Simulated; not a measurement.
# PO2C2N2H4F, PBE: a self-consistent calculation at fixed positions

Program: an electronic-structure code (development build), plane waves with its own PAW datasets. The system is an isolated atom, molecule or cluster in a periodic box.

## Input

Lengths are in Å, energies in eV and positions fractional. Keys for the starting density, mixing and convergence are left out.

```yaml
crystal:
  lattice:
    - [11.292625, 0.0, 0.0]
    - [0.0, 12.492532, 0.0]
    - [0.0, 0.0, 11.023106]
  atoms:
    - { symbol: P, position: [0.644942612, 0.398162911, 0.538937907] }
    - { symbol: O, position: [0.519816297, 0.320954151, 0.52088559] }
    - { symbol: C, position: [0.460152064, 0.363795005, 0.41494206] }
    - { symbol: "N", position: [0.513074434, 0.449533439, 0.363738685] }
    - { symbol: "N", position: [0.620299573, 0.48614274, 0.408734978] }
    - { symbol: O, position: [0.605841821, 0.589515231, 0.455389442] }
    - { symbol: C, position: [0.500919398, 0.614678968, 0.488708358] }
    - { symbol: H, position: [0.592605584, 0.467449381, 0.636261315] }
    - { symbol: F, position: [0.355057388, 0.327816381, 0.370107414] }
    - { symbol: H, position: [0.49175372, 0.679045849, 0.541343182] }
    - { symbol: H, position: [0.446283683, 0.619767836, 0.411429353] }
    - { symbol: H, position: [0.451292477, 0.552780772, 0.544670232] }
kpoints:
  mp_grid: { grid: [1, 1, 1], shift: [0.0, 0.0, 0.0] }
magnetization:
  spin_polarized: false
scf:
  occupations: { method: gaussian, width: 0.1211 }
  lower_state_search: "off"
hamiltonian:
  pseudopotentials: { kind: paw }
  xc: pbe
basis:
  ecutwfc: 420
```

## Result

- Free energy: -4025.3379 eV per cell, -335.4448 eV per atom (its zero depends on the PAW datasets)
- Energy extrapolated to zero smearing: -4025.3379 eV per cell
- Valence electrons: 46
- k-points at the start of the run: 1
- Spin: not polarised

Electrons near each atom are the smooth valence density's integral over a sphere (radii in Å: P 1.39, O 0.95, C 1.06, N 1.02, H 0.66, F 0.96). The spheres may overlap, only waves up to 11 Å⁻¹ are summed, and the values aren't ionic charges.

| Atom | Electrons |
|---|---|
| P 1 | 5.38 |
| O 2 | 5.81 |
| C 3 | 4.93 |
| N 4 | 5.43 |
| N 5 | 5.49 |
| O 6 | 6.13 |
| C 7 | 5.33 |
| H 8 | 0.70 |
| F 9 | 6.77 |
| H 10 | 1.00 |
| H 11 | 0.94 |
| H 12 | 0.84 |

Long-wave Fourier components of the smooth valence density, as its integral over the cell times exp(-iG·r), in electrons:

| h k l | d, Å | Re | Im |
|---|---|---|---|
| 0 1 0 | 12.492 | -32.4 | -11.7 |
| 1 0 0 | 11.293 | -36.9 | 5.30 |
| 0 0 1 | 11.023 | -38.1 | -12.6 |
| 1 1 0 | 8.377 | 22.2 | 1.78 |
| 1 -1 0 | 8.377 | 29.8 | -14.9 |
| 0 1 1 | 8.265 | 22.2 | 17.8 |
| 0 1 -1 | 8.265 | 31.2 | -0.85 |
| 1 0 1 | 7.888 | 28.2 | 4.02 |
| 1 0 -1 | 7.888 | 33.4 | -15.5 |
| 1 1 1 | 6.670 | -15.6 | -2.98 |
| 1 1 -1 | 6.670 | -22.4 | 3.05 |
| 1 -1 1 | 6.670 | -26.6 | 0.18 |
| 1 -1 -1 | 6.670 | -21.1 | 24.3 |
| 0 2 0 | 6.246 | 5.46 | 9.90 |

This state isn't known to be the ground state.
